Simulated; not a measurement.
# LiBr, r2SCAN: a self-consistent calculation at fixed positions

Program: an electronic-structure code (development build), plane waves with its own PAW datasets. The cell is strained, with displaced atoms. It was generated, and needn't be a real material.

## Input

Lengths are in Å, energies in eV and positions fractional. Keys for the starting density, mixing and convergence are left out.

```yaml
crystal:
  lattice:
    - [-0.054887, 2.691839, 2.678675]
    - [2.801078, -0.066542, 2.69033]
    - [2.846539, 2.748955, -0.112003]
  atoms:
    - { symbol: Li, position: [0.001836, 0.134682, 0.908858] }
    - { symbol: Br, position: [0.420247, 0.536693, 0.541346] }
kpoints:
  mp_grid: { grid: [6, 6, 6], shift: [0.5, 0.5, 0.0] }
magnetization:
  spin_polarized: false
scf:
  occupations: { method: cold, width: 0.0263 }
  lower_state_search: "off"
hamiltonian:
  pseudopotentials: { kind: paw }
  xc: r2scan
basis:
  ecutwfc: 500
```

## Result

- Free energy: -3001.2863 eV per cell, -1500.6431 eV per atom (its zero depends on the PAW datasets)
- Energy extrapolated to zero smearing: -3001.2863 eV per cell
- Valence electrons: 10
- k-points at the start of the run: 108
- Spin: not polarised

Electrons near each atom are the smooth valence density's integral over a sphere (radii in Å: Li 1.40, Br 1.40). The spheres may overlap, only waves up to 11 Å⁻¹ are summed, and the values aren't ionic charges.

| Atom | Electrons |
|---|---|
| Li 1 | 2.71 |
| Br 2 | 6.18 |

Long-wave Fourier components of the smooth valence density, as the integral over the cell of the density times exp(-iG·r), in electrons:

| h k l | d, Å | Re | Im |
|---|---|---|---|
| 0 0 1 | 3.294 | -1.73 | 1.97 |
| 0 1 0 | 3.224 | -2.00 | -0.69 |
| 1 0 0 | 3.201 | -0.99 | -1.63 |
| 1 1 1 | 3.119 | -1.36 | -0.57 |
| 0 1 1 | 2.850 | 4.01 | -1.70 |
| 1 0 1 | 2.752 | 3.81 | 1.51 |
| 1 1 0 | 2.737 | 3.38 | -0.67 |
| 1 0 -1 | 2.011 | 1.79 | -0.31 |
| 0 1 -1 | 1.986 | 0.91 | -1.44 |
| 1 -1 0 | 1.984 | 1.54 | 1.59 |
| 1 1 2 | 1.975 | 2.11 | 0.26 |
| 1 2 1 | 1.940 | 1.21 | -1.46 |
| 2 1 1 | 1.898 | 1.82 | -0.17 |
| 0 1 2 | 1.729 | 1.19 | 0.57 |

This state isn't known to be the ground state.
